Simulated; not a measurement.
# Sb8Yb2Lu2, PBE: a self-consistent calculation at fixed positions

Program: an electronic-structure code (development build), plane waves with its own PAW datasets. The cell is a known structure type with other elements put in, at an estimated volume. It was generated, and needn't be a real material.

## Input

Lengths are in Å, energies in eV and positions fractional. Keys for the starting density, mixing and convergence are left out.

```yaml
crystal:
  lattice:
    - [4.62973, 0.0, 0.0]
    - [2.314865, -8.740484, 0.0]
    - [0.0, 0.0, -7.661477]
  atoms:
    - { symbol: Sb, position: [0.5, 0.0, 0.0] }
    - { symbol: Sb, position: [0.5, 0.0, 0.5] }
    - { symbol: Sb, position: [0.92806, 0.14388, 0.75] }
    - { symbol: Sb, position: [0.07194, 0.85612, 0.25] }
    - { symbol: Yb, position: [0.12458, 0.75084, 0.75] }
    - { symbol: Yb, position: [0.87542, 0.24916, 0.25] }
    - { symbol: Sb, position: [0.31304, 0.37392, 0.95156] }
    - { symbol: Sb, position: [0.68696, 0.62608, 0.45156] }
    - { symbol: Sb, position: [0.68696, 0.62608, 0.04844] }
    - { symbol: Sb, position: [0.31304, 0.37392, 0.54844] }
    - { symbol: Lu, position: [0.77398, 0.45204, 0.75] }
    - { symbol: Lu, position: [0.22602, 0.54796, 0.25] }
kpoints:
  mp_grid: { grid: [4, 2, 3], shift: [0.5, 0.5, 0.5] }
magnetization:
  spin_polarized: false
scf:
  occupations: { method: fermi_dirac }
  lower_state_search: "off"
hamiltonian:
  pseudopotentials: { kind: paw }
  xc: pbe
basis:
  ecutwfc: 420
```

## Result

- Free energy: -108932.0624 eV per cell, -9077.6719 eV per atom (its zero depends on the PAW datasets)
- Energy extrapolated to zero smearing: -108931.9022 eV per cell
- Valence electrons: 218
- k-points at the start of the run: 8
- Spin: not polarised

Electrons near each atom are the smooth valence density's integral over a sphere (radii in Å: Sb 1.40, Yb 1.40, Lu 1.40). The spheres may overlap, only waves up to 11 Å⁻¹ are summed, and the values aren't ionic charges.

| Atom | Electrons |
|---|---|
| Sb 1 | 12.98 |
| Sb 2 | 12.98 |
| Sb 3 | 13.09 |
| Sb 4 | 13.09 |
| Yb 5 | 21.95 |
| Yb 6 | 21.95 |
| Sb 7 | 13.31 |
| Sb 8 | 13.31 |
| Sb 9 | 13.31 |
| Sb 10 | 13.31 |
| Lu 11 | 23.38 |
| Lu 12 | 23.38 |

Long-wave Fourier components of the smooth valence density, as its integral over the cell times exp(-iG·r), in electrons:

| h k l | d, Å | Re | Im |
|---|---|---|---|
| 0 1 0 | 8.741 | -39.1 | 0.00 |
| 0 1 1 | 5.761 | 1.71 | 0.00 |
| 0 1 -1 | 5.761 | -1.71 | 0.00 |
| 1 0 0 | 4.475 | 14.0 | 0.00 |
| 1 1 0 | 4.475 | 14.0 | 0.00 |
| 0 2 0 | 4.370 | 11.6 | 0.00 |
| 1 0 1 | 3.864 | -10.1 | 0.00 |
| 1 0 -1 | 3.864 | 10.1 | 0.00 |
| 1 1 1 | 3.864 | 10.0 | 0.00 |
| 1 1 -1 | 3.864 | -10.0 | 0.00 |
| 0 0 2 | 3.831 | -41.4 | 0.00 |
| 0 2 1 | 3.796 | -14.7 | 0.00 |
| 0 2 -1 | 3.796 | 14.7 | 0.00 |
| 1 2 0 | 3.625 | -20.0 | 0.00 |

This state isn't known to be the ground state.
